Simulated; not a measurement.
# Pr2S4Rb2, r2SCAN +U: a self-consistent calculation at fixed positions

Program: an electronic-structure code (development build), plane waves with its own PAW datasets. The cell is a known structure type with other elements put in, at an estimated volume. It was generated, and needn't be a real material.

## Input

Lengths are in Å, energies in eV and positions fractional. Keys for the starting density, mixing and convergence are left out.

```yaml
crystal:
  lattice:
    - [0.0, 7.2296352, 0.0]
    - [4.17403802, 0.0, 0.0]
    - [-2.08701901, 1.20493617, 7.75226463]
  atoms:
    - { symbol: Pr, position: [0.25, 0.25, 0.5], spin: 2.0 }
    - { symbol: Pr, position: [0.75, 0.75, 0.5], spin: -2.0 }
    - { symbol: S, position: [0.384, 0.848, 0.696], spin: 0.0 }
    - { symbol: S, position: [0.884, 0.348, 0.696], spin: 0.0 }
    - { symbol: S, position: [0.116, 0.652, 0.304], spin: 0.0 }
    - { symbol: S, position: [0.616, 0.152, 0.304], spin: 0.0 }
    - { symbol: Rb, position: [0.0, 0.0, 0.0], spin: 0.0 }
    - { symbol: Rb, position: [0.5, 0.5, 0.0], spin: 0.0 }
kpoints:
  mp_grid: { grid: [3, 5, 3], shift: [0.0, 0.0, 0.5] }
magnetization:
  spin_polarized: true
scf:
  occupations: { method: fermi_dirac }
hamiltonian:
  pseudopotentials: { kind: paw }
  xc: r2scan
  hubbard:
    projectors: all-electron-ortho-atomic
    sites: [{ species: Pr, l: f, u_eff: 5.05 }]
basis:
  ecutwfc: 500
```

## Result

- Free energy: -24092.8847 eV per cell, -3011.6106 eV per atom (its zero depends on the PAW datasets)
- Energy extrapolated to zero smearing: -24092.8847 eV per cell
- Valence electrons: 68
- k-points at the start of the run: 23
- Spin: collinear
- Total spin moment of the cell: about 0.0 μB

Electrons near each atom are the smooth valence density's integral over a sphere (radii in Å: Pr 1.40, S 1.32, Rb 1.40). The spheres may overlap, only waves up to 11 Å⁻¹ are summed, and the values aren't ionic charges. The spin moments are the program's own, from other spheres that don't overlap.

| Atom | Electrons | Spin moment, μB |
|---|---|---|
| Pr 1 | 10.30 | 1.99 |
| Pr 2 | 10.30 | -1.99 |
| S 3 | 5.40 | -0.01 |
| S 4 | 5.40 | 0.01 |
| S 5 | 5.40 | -0.01 |
| S 6 | 5.40 | 0.01 |
| Rb 7 | 7.48 | 0.00 |
| Rb 8 | 7.48 | 0.00 |

Long-wave Fourier components of the smooth valence density, as its integral over the cell times exp(-iG·r), in electrons:

| h k l | d, Å | Re | Im |
|---|---|---|---|
| 0 0 1 | 7.752 | -14.0 | 0.00 |
| 0 0 2 | 3.876 | 13.7 | 0.00 |
| 1 1 0 | 3.572 | -1.91 | 0.00 |
| 1 -1 1 | 3.572 | -1.91 | 0.00 |
| 2 0 0 | 3.572 | -1.91 | 0.00 |
| 1 1 -1 | 3.452 | 9.99 | 0.00 |
| 1 -1 0 | 3.452 | 9.99 | 0.00 |
| 2 0 1 | 3.452 | 9.97 | 0.00 |
| 1 1 1 | 3.070 | 30.3 | 0.00 |
| 1 -1 2 | 3.070 | 30.3 | 0.00 |
| 2 0 -1 | 3.070 | 30.3 | 0.00 |
| 1 1 -2 | 2.854 | 2.68 | 0.00 |
| 1 -1 -1 | 2.854 | 2.68 | 0.00 |
| 2 0 2 | 2.854 | 2.71 | 0.00 |

This state isn't known to be the ground state. An open f shell has many self-consistent states, and a run often ends in a higher one.
